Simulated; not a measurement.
# As2Mg2La2, PBE: a self-consistent calculation at fixed positions

Program: an electronic-structure code (development build), plane waves with its own PAW datasets. The cell is a known structure type with other elements put in, at an estimated volume. It was generated, and needn't be a real material.

## Input

Lengths are in Å, energies in eV and positions fractional. Keys for the starting density, mixing and convergence are left out.

```yaml
crystal:
  lattice:
    - [4.636076, 0.0, 0.0]
    - [0.0, 4.636076, 0.0]
    - [0.0, 0.0, 7.483637]
  atoms:
    - { symbol: As, position: [0.25, 0.25, 0.21441] }
    - { symbol: As, position: [0.75, 0.75, 0.78559] }
    - { symbol: Mg, position: [0.75, 0.25, 0.0] }
    - { symbol: Mg, position: [0.25, 0.75, 0.0] }
    - { symbol: La, position: [0.25, 0.25, 0.63048] }
    - { symbol: La, position: [0.75, 0.75, 0.36952] }
kpoints:
  mp_grid: { grid: [4, 4, 3], shift: [0.0, 0.0, 0.0] }
magnetization:
  spin_polarized: false
scf:
  occupations: { method: fermi_dirac }
  lower_state_search: "off"
hamiltonian:
  pseudopotentials: { kind: paw }
  xc: pbe
basis:
  ecutwfc: 420
```

## Result

- Free energy: -26064.1396 eV per cell, -4344.0233 eV per atom (its zero depends on the PAW datasets)
- Energy extrapolated to zero smearing: -26064.0480 eV per cell
- Valence electrons: 72
- k-points at the start of the run: 12
- Spin: not polarised

Electrons near each atom are the smooth valence density's integral over a sphere (radii in Å: As 1.40, Mg 1.40, La 1.40). The spheres may overlap, only waves up to 11 Å⁻¹ are summed, and the values aren't ionic charges.

| Atom | Electrons |
|---|---|
| As 1 | 14.02 |
| As 2 | 14.02 |
| Mg 3 | 8.93 |
| Mg 4 | 8.93 |
| La 5 | 8.19 |
| La 6 | 8.19 |

Long-wave Fourier components of the smooth valence density, as its integral over the cell times exp(-iG·r), in electrons:

| h k l | d, Å | Re | Im |
|---|---|---|---|
| 0 0 1 | 7.484 | 12.2 | 0.00 |
| 0 1 1 | 3.941 | -14.4 | 0.00 |
| 0 1 -1 | 3.941 | 14.4 | 0.00 |
| 1 0 1 | 3.941 | -14.4 | 0.00 |
| 1 0 -1 | 3.941 | 14.4 | 0.00 |
| 0 0 2 | 3.742 | -5.80 | 0.00 |
| 1 1 0 | 3.278 | -15.7 | 0.00 |
| 1 -1 0 | 3.278 | 15.7 | 0.00 |
| 1 1 1 | 3.003 | 15.0 | 0.00 |
| 1 1 -1 | 3.003 | 15.0 | 0.00 |
| 1 -1 1 | 3.003 | -15.0 | 0.00 |
| 1 -1 -1 | 3.003 | -15.0 | 0.00 |
| 0 1 2 | 2.912 | -16.1 | 0.00 |
| 0 1 -2 | 2.912 | 16.1 | 0.00 |

This state isn't known to be the ground state.
